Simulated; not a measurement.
# Ba2YbReN6, a composed functional: a self-consistent calculation at fixed positions

Program: an electronic-structure code (development build), plane waves with its own PAW datasets. The cell is a known structure type with other elements put in, at an estimated volume. It was generated, and needn't be a real material.

## Input

Lengths are in Å, energies in eV and positions fractional. Keys for the starting density, mixing and convergence are left out.

```yaml
crystal:
  lattice:
    - [0.0, 4.252043, 4.252043]
    - [4.252043, 0.0, 4.252043]
    - [4.252043, 4.252043, 0.0]
  atoms:
    - { symbol: Ba, position: [0.25, 0.25, 0.25] }
    - { symbol: Ba, position: [0.75, 0.75, 0.75] }
    - { symbol: Yb, position: [0.5, 0.5, 0.5] }
    - { symbol: Re, position: [0.0, 0.0, 0.0] }
    - { symbol: "N", position: [0.75, 0.25, 0.25] }
    - { symbol: "N", position: [0.25, 0.75, 0.25] }
    - { symbol: "N", position: [0.25, 0.75, 0.75] }
    - { symbol: "N", position: [0.75, 0.25, 0.75] }
    - { symbol: "N", position: [0.25, 0.25, 0.75] }
    - { symbol: "N", position: [0.75, 0.75, 0.25] }
kpoints:
  mp_grid: { grid: [4, 4, 4], shift: [0.0, 0.0, 0.0] }
magnetization:
  spin_polarized: false
scf:
  occupations: { method: fermi_dirac }
  lower_state_search: "off"
hamiltonian:
  pseudopotentials: { kind: paw }
  xc: { exchange: pbe, correlation: lyp }
basis:
  ecutwfc: 420
```

## Result

- Free energy: -38835.0643 eV per cell, -3883.5064 eV per atom (its zero depends on the PAW datasets)
- Energy extrapolated to zero smearing: -38834.8564 eV per cell
- Valence electrons: 89
- k-points at the start of the run: 8
- Spin: not polarised

Electrons near each atom are the smooth valence density's integral over a sphere (radii in Å: Ba 1.40, Yb 1.40, Re 1.40, N 1.02). The spheres may overlap, only waves up to 11 Å⁻¹ are summed, and the values aren't ionic charges.

| Atom | Electrons |
|---|---|
| Ba 1 | 7.40 |
| Ba 2 | 7.40 |
| Yb 3 | 22.81 |
| Re 4 | 13.61 |
| N 5 | 4.70 |
| N 6 | 4.70 |
| N 7 | 4.70 |
| N 8 | 4.70 |
| N 9 | 4.70 |
| N 10 | 4.70 |

Long-wave Fourier components of the smooth valence density, as its integral over the cell times exp(-iG·r), in electrons:

| h k l | d, Å | Re | Im |
|---|---|---|---|
| 0 0 1 | 4.910 | -8.80 | 0.00 |
| 0 1 0 | 4.910 | -8.80 | 0.00 |
| 1 0 0 | 4.910 | -8.80 | 0.00 |
| 1 1 1 | 4.910 | -8.80 | 0.00 |
| 0 1 1 | 4.252 | 27.2 | 0.00 |
| 1 0 1 | 4.252 | 27.2 | 0.00 |
| 1 1 0 | 4.252 | 27.2 | 0.00 |
| 0 1 -1 | 3.007 | 24.5 | 0.00 |
| 1 0 -1 | 3.007 | 24.5 | 0.00 |
| 1 1 2 | 3.007 | 24.5 | 0.00 |
| 1 -1 0 | 3.007 | 24.5 | 0.00 |
| 1 2 1 | 3.007 | 24.5 | 0.00 |
| 2 1 1 | 3.007 | 24.5 | 0.00 |
| 0 1 2 | 2.564 | -8.04 | 0.00 |

This state isn't known to be the ground state.
